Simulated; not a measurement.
# ReCu, PBE with spin-orbit coupling: a self-consistent calculation at fixed positions

Program: an electronic-structure code (development build), plane waves with its own PAW datasets. The cell is a known structure type with other elements put in, at an estimated volume. It was generated, and needn't be a real material.

## Input

Lengths are in Å, energies in eV and positions fractional. Keys for the starting density, mixing and convergence are left out.

```yaml
crystal:
  lattice:
    - [3.052356, 0.0, 0.0]
    - [0.0, 3.052356, 0.0]
    - [0.0, 0.0, 3.052356]
  atoms:
    - { symbol: Re, position: [0.0, 0.0, 0.0], spin: 2, spin_axis: [0.0, 0.0, 1.0] }
    - { symbol: Cu, position: [0.5, 0.5, 0.5], spin: 1, spin_axis: [0.0, 0.0, 1.0] }
kpoints:
  mp_grid: { grid: [6, 6, 6], shift: [0.5, 0.5, 0.5] }
magnetization:
  noncollinear: true
  spin_orbit: true
scf:
  occupations: { method: methfessel_paxton, width: 0.1088 }
hamiltonian:
  pseudopotentials: { kind: paw_fr }
  xc: pbe
basis:
  ecutwfc: 420
```

## Result

- Free energy: -17519.2738 eV per cell, -8759.6369 eV per atom (its zero depends on the PAW datasets)
- Energy extrapolated to zero smearing: -17519.2730 eV per cell
- Valence electrons: 34
- k-points at the start of the run: 18
- Spin: spinor wavefunctions, with every site's spin moment under 0.01 μB

Electrons near each atom are the smooth valence density's integral over a sphere (radii in Å: Re 1.40, Cu 1.40). The spheres may overlap, only waves up to 11 Å⁻¹ are summed, and the values aren't ionic charges.

| Atom | Electrons |
|---|---|
| Re 1 | 13.57 |
| Cu 2 | 18.92 |

Long-wave Fourier components of the smooth valence density, as its integral over the cell times exp(-iG·r), in electrons:

| h k l | d, Å | Re | Im |
|---|---|---|---|
| 0 0 1 | 3.052 | -6.33 | 0.00 |
| 0 1 0 | 3.052 | -6.33 | 0.00 |
| 1 0 0 | 3.052 | -6.33 | 0.00 |
| 0 1 1 | 2.158 | 17.1 | 0.00 |
| 0 1 -1 | 2.158 | 17.1 | 0.00 |
| 1 0 1 | 2.158 | 17.1 | 0.00 |
| 1 0 -1 | 2.158 | 17.1 | 0.00 |
| 1 1 0 | 2.158 | 17.1 | 0.00 |
| 1 -1 0 | 2.158 | 17.1 | 0.00 |
| 1 1 1 | 1.762 | -6.63 | 0.00 |
| 1 1 -1 | 1.762 | -6.63 | 0.00 |
| 1 -1 1 | 1.762 | -6.63 | 0.00 |
| 1 -1 -1 | 1.762 | -6.63 | 0.00 |
| 0 0 2 | 1.526 | 11.2 | 0.00 |

This state isn't known to be the ground state.
